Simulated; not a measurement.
# HoH2, a composed functional: a self-consistent calculation at fixed positions

Program: an electronic-structure code (development build), plane waves with its own PAW datasets. The cell is a known structure type with other elements put in, at an estimated volume. It was generated, and needn't be a real material.

## Input

Lengths are in Å, energies in eV and positions fractional. Keys for the starting density, mixing and convergence are left out.

```yaml
crystal:
  lattice:
    - [0.0, 2.550122, 2.550122]
    - [2.550122, 0.0, 2.550122]
    - [2.550122, 2.550122, 0.0]
  atoms:
    - { symbol: Ho, position: [0.0, 0.0, 0.0] }
    - { symbol: H, position: [0.25, 0.25, 0.25] }
    - { symbol: H, position: [0.75, 0.75, 0.75] }
kpoints:
  mp_grid: { grid: [4, 4, 4], shift: [0, 0, 0] }
magnetization:
  spin_polarized: false
scf:
  occupations: { method: cold, width: 0.2617 }
hamiltonian:
  pseudopotentials: { kind: paw }
  xc:
    exchange: pbe
    correlation: pbe
    exx: { coeff: 0.271, omega: 0.211 }
basis:
  ecutwfc: 420
```

## Result

The hybrid ran on the mesh above. Its free energy and density were then corrected to a 6×6×6 mesh, by adding the change that a PBE run showed between the two meshes.

- Free energy: -11348.8015 eV per cell, -3782.9338 eV per atom (its zero depends on the PAW datasets)
- Valence electrons: 23
- Spin: not polarised

Electrons near each atom are the smooth valence density's integral over a sphere (radii in Å: Ho 1.40, H 0.66). The spheres may overlap, only waves up to 11 Å⁻¹ are summed, and the values aren't ionic charges.

| Atom | Electrons |
|---|---|
| Ho 1 | 18.84 |
| H 2 | 0.71 |
| H 3 | 0.71 |

Long-wave Fourier components of the smooth valence density, as its integral over the cell times exp(-iG·r), in electrons:

| h k l | d, Å | Re | Im |
|---|---|---|---|
| 0 0 1 | 2.945 | 13.2 | 0.00 |
| 0 1 0 | 2.945 | 13.2 | 0.00 |
| 1 0 0 | 2.945 | 13.2 | 0.00 |
| 1 1 1 | 2.945 | 13.2 | 0.00 |
| 0 1 1 | 2.550 | 10.6 | 0.00 |
| 1 0 1 | 2.550 | 10.6 | 0.00 |
| 1 1 0 | 2.550 | 10.6 | 0.00 |
| 0 1 -1 | 1.803 | 8.97 | 0.00 |
| 1 0 -1 | 1.803 | 8.95 | 0.00 |
| 1 1 2 | 1.803 | 8.97 | 0.00 |
| 1 2 1 | 1.803 | 8.97 | 0.00 |
| 1 -1 0 | 1.803 | 8.95 | 0.00 |
| 2 1 1 | 1.803 | 8.95 | 0.00 |
| 0 1 2 | 1.538 | 6.27 | 0.00 |

A later search on this cell and these settings reached a lower state, so the state above isn't the ground state.
